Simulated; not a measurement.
# NaO3Fe2, r2SCAN: a self-consistent calculation at fixed positions

Program: an electronic-structure code (development build), plane waves with its own PAW datasets. The cell matches entry 1529899 of the Crystallography Open Database, at 1.030 times its volume per atom.

## Input

Lengths are in Å, energies in eV and positions fractional. Keys for the starting density, mixing and convergence are left out.

```yaml
crystal:
  lattice:
    - [3.076668, 0.0, 0.0]
    - [-1.538334, 2.664473, 0.0]
    - [0.0, 0.0, 7.853733]
  atoms:
    - { symbol: Na, position: [0.0, 0.0, 0.5] }
    - { symbol: O, position: [0.33333, 0.66667, 0.665] }
    - { symbol: O, position: [0.66667, 0.33333, 0.335] }
    - { symbol: O, position: [0.0, 0.0, 0.0] }
    - { symbol: Fe, position: [0.33333, 0.66667, 0.1647] }
    - { symbol: Fe, position: [0.66667, 0.33333, 0.8353] }
kpoints:
  mp_grid: { grid: [7, 7, 3], shift: [0.0, 0.0, 0.0] }
magnetization:
  spin_polarized: false
scf:
  occupations: { method: fermi_dirac }
  lower_state_search: "off"
hamiltonian:
  pseudopotentials: { kind: paw }
  xc: r2scan
basis:
  ecutwfc: 500
```

## Result

- Free energy: -12162.5354 eV per cell, -2027.0892 eV per atom (its zero depends on the PAW datasets)
- Energy extrapolated to zero smearing: -12162.4082 eV per cell
- Valence electrons: 59
- k-points at the start of the run: 20
- Spin: not polarised

Electrons near each atom are the smooth valence density's integral over a sphere (radii in Å: Na 1.40, O 0.95, Fe 1.40). The spheres may overlap, only waves up to 11 Å⁻¹ are summed, and the values aren't ionic charges.

| Atom | Electrons |
|---|---|
| Na 1 | 8.85 |
| O 2 | 5.57 |
| O 3 | 5.57 |
| O 4 | 5.64 |
| Fe 5 | 15.29 |
| Fe 6 | 15.29 |

Long-wave Fourier components of the smooth valence density, as its integral over the cell times exp(-iG·r), in electrons:

| h k l | d, Å | Re | Im |
|---|---|---|---|
| 0 0 1 | 7.854 | 6.67 | 0.00 |
| 0 0 2 | 3.927 | -4.79 | 0.00 |
| 0 1 0 | 2.664 | -4.24 | 0.00 |
| 1 0 0 | 2.664 | -4.24 | 0.00 |
| 1 -1 0 | 2.664 | -4.24 | 0.00 |
| 0 0 3 | 2.618 | -15.1 | 0.00 |
| 0 1 1 | 2.523 | 3.83 | 0.00 |
| 0 1 -1 | 2.523 | -14.9 | 0.00 |
| 1 0 1 | 2.523 | -14.9 | 0.00 |
| 1 0 -1 | 2.523 | 3.83 | 0.00 |
| 1 -1 1 | 2.523 | 3.83 | 0.00 |
| 1 -1 -1 | 2.523 | -14.9 | 0.00 |
| 0 1 2 | 2.205 | 34.2 | 0.00 |
| 0 1 -2 | 2.205 | -4.01 | 0.00 |

This state isn't known to be the ground state.
